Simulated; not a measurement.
# HSnGaCa, PBE: a self-consistent calculation at fixed positions

Program: an electronic-structure code (development build), plane waves with its own PAW datasets. The cell matches entry 4124019 of the Crystallography Open Database, at 0.993 times its volume per atom.

## Input

Lengths are in Å, energies in eV and positions fractional. Keys for the starting density, mixing and convergence are left out.

```yaml
crystal:
  lattice:
    - [2.187657, 3.789129, 0.0]
    - [-2.187657, 3.789129, 0.0]
    - [0.0, 0.0, 4.956701]
  atoms:
    - { symbol: H, position: [0.6667, 0.6666, 0.964] }
    - { symbol: Sn, position: [0.3333, 0.3334, 0.4465] }
    - { symbol: Ga, position: [0.6667, 0.6666, 0.6164] }
    - { symbol: Ca, position: [0.0, 0.0, 0.0] }
kpoints:
  mp_grid: { grid: [5, 5, 4], shift: [0.0, 0.0, 0.5] }
magnetization:
  spin_polarized: false
scf:
  occupations: { method: fermi_dirac, width: 0.0691 }
  lower_state_search: "off"
hamiltonian:
  pseudopotentials: { kind: paw }
  xc: pbe
basis:
  ecutwfc: 420
```

## Result

- Free energy: -11641.4147 eV per cell, -2910.3537 eV per atom (its zero depends on the PAW datasets)
- Energy extrapolated to zero smearing: -11641.4136 eV per cell
- Valence electrons: 38
- k-points at the start of the run: 30
- Spin: not polarised

Electrons near each atom are the smooth valence density's integral over a sphere (radii in Å: H 0.66, Sn 1.40, Ga 1.40, Ca 1.40). The spheres may overlap, only waves up to 11 Å⁻¹ are summed, and the values aren't ionic charges.

| Atom | Electrons |
|---|---|
| H 1 | 0.65 |
| Sn 2 | 12.41 |
| Ga 3 | 12.21 |
| Ca 4 | 8.38 |

Long-wave Fourier components of the smooth valence density, as its integral over the cell times exp(-iG·r), in electrons:

| h k l | d, Å | Re | Im |
|---|---|---|---|
| 0 0 1 | 4.957 | -10.4 | 3.94 |
| 0 1 0 | 3.789 | -3.83 | 1.03 |
| 1 1 0 | 3.789 | -3.82 | -1.03 |
| 1 0 0 | 3.789 | -3.82 | 1.03 |
| 0 1 1 | 3.010 | 4.73 | -0.34 |
| 0 1 -1 | 3.010 | 20.2 | 3.15 |
| 1 0 1 | 3.010 | 4.72 | -0.33 |
| 1 0 -1 | 3.010 | 20.2 | 3.14 |
| 1 1 1 | 3.010 | 20.2 | -3.14 |
| 1 1 -1 | 3.010 | 4.72 | 0.33 |
| 0 0 2 | 2.478 | 11.4 | -3.63 |
| 1 2 0 | 2.188 | 17.8 | 0.00 |
| 1 -1 0 | 2.188 | 17.8 | 0.00 |
| 2 1 0 | 2.188 | 17.8 | 0.00 |

This state isn't known to be the ground state.
